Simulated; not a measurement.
# KAuSb, r2SCAN: a self-consistent calculation at fixed positions

Program: an electronic-structure code (development build), plane waves with its own PAW datasets. The cell is a known structure type with other elements put in, at an estimated volume. It was generated, and needn't be a real material.

## Input

Lengths are in Å, energies in eV and positions fractional. Keys for the starting density, mixing and convergence are left out.

```yaml
crystal:
  lattice:
    - [0.0, 3.606678, 3.606678]
    - [3.606678, 0.0, 3.606678]
    - [3.606678, 3.606678, 0.0]
  atoms:
    - { symbol: K, position: [0.5, 0.5, 0.5] }
    - { symbol: Au, position: [0.25, 0.25, 0.25] }
    - { symbol: Sb, position: [0.0, 0.0, 0.0] }
kpoints:
  mp_grid: { grid: [4, 4, 4], shift: [0.0, 0.0, 0.0] }
magnetization:
  spin_polarized: false
scf:
  occupations: { method: fermi_dirac, width: 0.0116 }
  lower_state_search: "off"
hamiltonian:
  pseudopotentials: { kind: paw }
  xc: r2scan
basis:
  ecutwfc: 500
```

## Result

- Free energy: -21205.4100 eV per cell, -7068.4700 eV per atom (its zero depends on the PAW datasets)
- Energy extrapolated to zero smearing: -21205.4085 eV per cell
- Valence electrons: 43
- k-points at the start of the run: 8
- Spin: not polarised

Electrons near each atom are the smooth valence density's integral over a sphere (radii in Å: K 1.40, Au 1.40, Sb 1.40). The spheres may overlap, only waves up to 11 Å⁻¹ are summed, and the values aren't ionic charges.

| Atom | Electrons |
|---|---|
| K 1 | 7.90 |
| Au 2 | 17.74 |
| Sb 3 | 12.92 |

Long-wave Fourier components of the smooth valence density, as the integral over the cell of the density times exp(-iG·r), in electrons:

| h k l | d, Å | Re | Im |
|---|---|---|---|
| 0 0 1 | 4.165 | 4.68 | -14.7 |
| 0 1 0 | 4.165 | 4.68 | -14.7 |
| 1 0 0 | 4.165 | 4.68 | -14.7 |
| 1 1 1 | 4.165 | 4.68 | 14.7 |
| 0 1 1 | 3.607 | 2.45 | 0.00 |
| 1 0 1 | 3.607 | 2.45 | 0.00 |
| 1 1 0 | 3.607 | 2.45 | 0.00 |
| 0 1 -1 | 2.550 | 21.8 | 0.00 |
| 1 0 -1 | 2.550 | 21.8 | 0.00 |
| 1 1 2 | 2.550 | 21.8 | 0.00 |
| 1 2 1 | 2.550 | 21.8 | 0.00 |
| 1 -1 0 | 2.550 | 21.8 | 0.00 |
| 2 1 1 | 2.550 | 21.8 | 0.00 |
| 0 1 2 | 2.175 | 3.01 | 8.03 |

This state isn't known to be the ground state.
